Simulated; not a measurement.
# HgClH3, r2SCAN: a self-consistent calculation at fixed positions

Program: an electronic-structure code (development build), plane waves with its own PAW datasets. The system is an isolated atom, molecule or cluster in a periodic box.

## Input

Lengths are in Å, energies in eV and positions fractional. Keys for the starting density, mixing and convergence are left out.

```yaml
crystal:
  lattice:
    - [13.790174, 0.0, 0.0]
    - [0.0, 13.790174, 0.0]
    - [0.0, 0.0, 13.790174]
  atoms:
    - { symbol: Hg, position: [0.5, 0.5, 0.5] }
    - { symbol: Cl, position: [0.592640685, 0.592640685, 0.592640685] }
    - { symbol: H, position: [0.56644389, 0.43355611, 0.43355611] }
    - { symbol: H, position: [0.43355611, 0.56644389, 0.43355611] }
    - { symbol: H, position: [0.43355611, 0.43355611, 0.56644389] }
  symmetry: { detect: false, time_reversal: true }
kpoints:
  mp_grid: { grid: [1, 1, 1], shift: [0.0, 0.0, 0.0] }
magnetization:
  spin_polarized: false
scf:
  occupations: { method: fermi_dirac }
  lower_state_search: "off"
hamiltonian:
  pseudopotentials: { kind: paw }
  xc: r2scan
basis:
  ecutwfc: 500
```

## Result

- Free energy: -14953.9065 eV per cell, -2990.7813 eV per atom (its zero depends on the PAW datasets)
- Energy extrapolated to zero smearing: -14953.7678 eV per cell
- Valence electrons: 30
- k-points at the start of the run: 1
- Spin: not polarised

Electrons near each atom are the smooth valence density's integral over a sphere (radii in Å: Hg 1.40, Cl 1.28, H 0.66). The spheres may overlap, only waves up to 11 Å⁻¹ are summed, and the values aren't ionic charges.

| Atom | Electrons |
|---|---|
| Hg 1 | 19.16 |
| Cl 2 | 6.25 |
| H 3 | 0.66 |
| H 4 | 0.66 |
| H 5 | 0.66 |

Long-wave Fourier components of the smooth valence density, as its integral over the cell times exp(-iG·r), in electrons:

| h k l | d, Å | Re | Im |
|---|---|---|---|
| 0 0 1 | 13.790 | -27.8 | 3.38 |
| 0 1 0 | 13.790 | -27.8 | 3.38 |
| 1 0 0 | 13.790 | -27.8 | 3.38 |
| 0 1 1 | 9.751 | 24.0 | -5.37 |
| 0 1 -1 | 9.751 | 27.8 | 0.00 |
| 1 0 1 | 9.751 | 24.0 | -5.37 |
| 1 0 -1 | 9.751 | 27.8 | 0.00 |
| 1 1 0 | 9.751 | 24.0 | -5.37 |
| 1 -1 0 | 9.751 | 27.8 | 0.00 |
| 1 1 1 | 7.962 | -19.8 | 5.14 |
| 1 1 -1 | 7.962 | -25.8 | 3.38 |
| 1 -1 1 | 7.962 | -25.8 | 3.38 |
| 1 -1 -1 | 7.962 | -25.8 | -3.38 |
| 0 0 2 | 6.895 | 22.2 | -4.99 |

This state isn't known to be the ground state.
